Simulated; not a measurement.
# Zr4Pd12, r2SCAN: a self-consistent calculation at fixed positions

Program: an electronic-structure code (development build), plane waves with its own PAW datasets. The cell matches entry 1523504 of the Crystallography Open Database, at 1.039 times its volume per atom.

## Input

Lengths are in Å, energies in eV and positions fractional. Keys for the starting density, mixing and convergence are left out.

```yaml
crystal:
  lattice:
    - [5.68350157, 0.0, 0.0]
    - [-2.84175079, 4.92205212, 0.0]
    - [0.0, 0.0, 9.35266162]
  atoms:
    - { symbol: Zr, position: [0.0, 0.0, 0.0] }
    - { symbol: Zr, position: [0.0, 0.0, 0.5] }
    - { symbol: Zr, position: [0.3333, 0.6667, 0.25] }
    - { symbol: Zr, position: [0.6666, 0.3333, 0.75] }
    - { symbol: Pd, position: [0.833, 0.666, 0.25] }
    - { symbol: Pd, position: [0.167, 0.833, 0.75] }
    - { symbol: Pd, position: [0.334, 0.167, 0.25] }
    - { symbol: Pd, position: [0.167, 0.334, 0.75] }
    - { symbol: Pd, position: [0.833, 0.167, 0.25] }
    - { symbol: Pd, position: [0.666, 0.833, 0.75] }
    - { symbol: Pd, position: [0.5, 0.0, 0.0] }
    - { symbol: Pd, position: [0.5, 0.5, 0.5] }
    - { symbol: Pd, position: [0.0, 0.5, 0.0] }
    - { symbol: Pd, position: [0.5, 0.0, 0.5] }
    - { symbol: Pd, position: [0.5, 0.5, 0.0] }
    - { symbol: Pd, position: [0.0, 0.5, 0.5] }
kpoints:
  mp_grid: { grid: [4, 4, 2], shift: [0.0, 0.0, 0.0] }
magnetization:
  spin_polarized: false
scf:
  occupations: { method: cold, width: 0.0222 }
  lower_state_search: "off"
hamiltonian:
  pseudopotentials: { kind: paw }
  xc: r2scan
basis:
  ecutwfc: 500
```

## Result

- Free energy: -100622.6374 eV per cell, -6288.9148 eV per atom (its zero depends on the PAW datasets)
- Energy extrapolated to zero smearing: -100622.6369 eV per cell
- Valence electrons: 264
- k-points at the start of the run: 14
- Spin: not polarised

Electrons near each atom are the smooth valence density's integral over a sphere (radii in Å: Zr 1.40, Pd 1.40). The spheres may overlap, only waves up to 11 Å⁻¹ are summed, and the values aren't ionic charges.

| Atom | Electrons |
|---|---|
| Zr 1 | 9.97 |
| Zr 2 | 9.97 |
| Zr 3 | 9.97 |
| Zr 4 | 9.97 |
| Pd 5 | 17.44 |
| Pd 6 | 17.44 |
| Pd 7 | 17.44 |
| Pd 8 | 17.44 |
| Pd 9 | 17.44 |
| Pd 10 | 17.44 |
| Pd 11 | 17.44 |
| Pd 12 | 17.44 |
| Pd 13 | 17.44 |
| Pd 14 | 17.44 |
| Pd 15 | 17.44 |
| Pd 16 | 17.44 |

Long-wave Fourier components of the smooth valence density, as its integral over the cell times exp(-iG·r), in electrons:

| h k l | d, Å | Re | Im |
|---|---|---|---|
| 1 -1 0 | 4.922 | -6.48 | 0.00 |
| 1 0 0 | 4.922 | -6.48 | 0.00 |
| 0 1 0 | 4.922 | -6.48 | 0.00 |
| 0 0 2 | 4.676 | -0.02 | 0.00 |
| 1 -1 1 | 4.356 | -11.1 | 0.00 |
| 1 -1 -1 | 4.356 | 11.1 | 0.00 |
| 1 0 1 | 4.356 | 11.1 | 0.00 |
| 1 0 -1 | 4.356 | -11.1 | 0.00 |
| 0 1 1 | 4.356 | -11.1 | 0.00 |
| 0 1 -1 | 4.356 | 11.1 | 0.00 |
| 1 -1 2 | 3.390 | -18.2 | 0.00 |
| 1 -1 -2 | 3.390 | -18.2 | 0.00 |
| 1 0 2 | 3.390 | -18.2 | 0.00 |
| 1 0 -2 | 3.390 | -18.2 | 0.00 |

This state isn't known to be the ground state.
